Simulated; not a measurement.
# Si3Hf4Pt4, r2SCAN: a self-consistent calculation at fixed positions

Program: an electronic-structure code (development build), plane waves with its own PAW datasets. The cell is a crystal's, with a point defect. It was generated, and needn't be a real material.

## Input

Lengths are in Å, energies in eV and positions fractional. Keys for the starting density, mixing and convergence are left out.

```yaml
crystal:
  lattice:
    - [6.50944, -0.067855, 0.148332]
    - [-0.040232, 3.860109, -0.040247]
    - [0.170008, -0.0778, 7.771742]
  atoms:
    - { symbol: Si, position: [0.727868, 0.23267, 0.637983] }
    - { symbol: Si, position: [0.265594, 0.28406, 0.871362] }
    - { symbol: Si, position: [0.23109, 0.753759, 0.3764] }
    - { symbol: Hf, position: [0.018598, 0.270851, 0.167812] }
    - { symbol: Hf, position: [0.454353, 0.757571, 0.676391] }
    - { symbol: Hf, position: [0.537154, 0.251659, 0.319234] }
    - { symbol: Hf, position: [0.999259, 0.727466, 0.849882] }
    - { symbol: Pt, position: [0.168743, 0.198236, 0.588997] }
    - { symbol: Pt, position: [0.342603, 0.734578, 0.070147] }
    - { symbol: Pt, position: [0.644599, 0.249173, 0.954007] }
    - { symbol: Pt, position: [0.871837, 0.716184, 0.409985] }
kpoints:
  mp_grid: { grid: [3, 5, 3], shift: [0.5, 0.0, 0.0] }
magnetization:
  spin_polarized: false
scf:
  occupations: { method: gaussian, width: 0.1903 }
  lower_state_search: "off"
hamiltonian:
  pseudopotentials: { kind: paw }
  xc: r2scan
basis:
  ecutwfc: 500
```

## Result

- Free energy: -115005.4944 eV per cell, -10455.0449 eV per atom (its zero depends on the PAW datasets)
- Energy extrapolated to zero smearing: -115005.4384 eV per cell
- Valence electrons: 188
- k-points at the start of the run: 23
- Spin: not polarised

Electrons near each atom are the smooth valence density's integral over a sphere (radii in Å: Si 1.40, Hf 1.40, Pt 1.40). The spheres may overlap, only waves up to 11 Å⁻¹ are summed, and the values aren't ionic charges.

| Atom | Electrons |
|---|---|
| Si 1 | 3.54 |
| Si 2 | 4.22 |
| Si 3 | 3.97 |
| Hf 4 | 23.93 |
| Hf 5 | 24.13 |
| Hf 6 | 23.81 |
| Hf 7 | 23.96 |
| Pt 8 | 17.31 |
| Pt 9 | 17.24 |
| Pt 10 | 17.04 |
| Pt 11 | 17.14 |

Long-wave Fourier components of the smooth valence density, as its integral over the cell times exp(-iG·r), in electrons:

| h k l | d, Å | Re | Im |
|---|---|---|---|
| 0 0 1 | 7.765 | 5.80 | -1.57 |
| 1 0 0 | 6.504 | 1.29 | -10.0 |
| 1 0 1 | 5.098 | 21.2 | -2.36 |
| 1 0 -1 | 4.880 | 0.99 | 1.98 |
| 0 0 2 | 3.882 | -10.9 | 0.16 |
| 0 1 0 | 3.859 | -4.66 | -1.48 |
| 0 1 -1 | 3.483 | 35.2 | -5.89 |
| 0 1 1 | 3.429 | -46.3 | 3.92 |
| 1 0 2 | 3.401 | -32.6 | 8.03 |
| 1 -1 0 | 3.349 | -14.8 | -7.85 |
| 1 1 0 | 3.290 | 4.67 | 0.38 |
| 1 0 -2 | 3.270 | 37.6 | -3.92 |
| 2 0 0 | 3.252 | 49.5 | -1.81 |
| 1 -1 1 | 3.120 | -28.4 | 5.59 |

This state isn't known to be the ground state.
